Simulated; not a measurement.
# Sr, a composed functional: a self-consistent calculation at fixed positions

Program: an electronic-structure code (development build), plane waves with its own PAW datasets. The cell is a slab in vacuum. It was generated, and needn't be a real material.

## Input

Lengths are in Å, energies in eV and positions fractional. Keys for the starting density, mixing and convergence are left out.

```yaml
crystal:
  lattice:
    - [4.18159, 0.0, 0.0]
    - [-0.283126, -4.191663, 0.0]
    - [0.0, 0.0, 17.0]
  atoms:
    - { symbol: Sr, position: [0.692617, 0.226048, 0.5] }
kpoints:
  mp_grid: { grid: [4, 4, 1], shift: [0.0, 0.0, 0.0] }
magnetization:
  spin_polarized: false
scf:
  occupations: { method: gaussian, width: 0.0486 }
  lower_state_search: "off"
hamiltonian:
  pseudopotentials: { kind: paw }
  xc: { exchange: { slater: 0.88, pbe: 0.12 }, correlation: vwn5 }
efield:
  axis: 3
  dipole_correction: true
basis:
  ecutwfc: 420
```

## Result

- Free energy: -3460.7716 eV per cell, -3460.7716 eV per atom (its zero depends on the PAW datasets)
- Energy extrapolated to zero smearing: -3460.7699 eV per cell
- Valence electrons: 10
- k-points at the start of the run: 10
- Spin: not polarised

Electrons near each atom are the smooth valence density's integral over a sphere (radii in Å: Sr 1.40). The spheres may overlap, only waves up to 11 Å⁻¹ are summed, and the values aren't ionic charges.

| Atom | Electrons |
|---|---|
| Sr 1 | 7.93 |

Long-wave Fourier components of the smooth valence density, as its integral over the cell times exp(-iG·r), in electrons:

| h k l | d, Å | Re | Im |
|---|---|---|---|
| 0 0 1 | 17.000 | -9.67 | 0.00 |
| 0 0 2 | 8.500 | 8.81 | 0.00 |
| 0 0 3 | 5.667 | -7.69 | 0.00 |
| 0 0 4 | 4.250 | 6.55 | 0.00 |
| 0 1 0 | 4.192 | 0.90 | -5.97 |
| 1 0 0 | 4.172 | -2.12 | 5.62 |
| 0 1 1 | 4.070 | -0.89 | 5.86 |
| 0 1 -1 | 4.070 | -0.89 | 5.86 |
| 1 0 1 | 4.052 | 2.08 | -5.52 |
| 1 0 -1 | 4.052 | 2.08 | -5.52 |
| 0 1 2 | 3.759 | 0.84 | -5.56 |
| 0 1 -2 | 3.759 | 0.84 | -5.56 |
| 1 0 2 | 3.745 | -1.98 | 5.24 |
| 1 0 -2 | 3.745 | -1.98 | 5.24 |

This state isn't known to be the ground state.
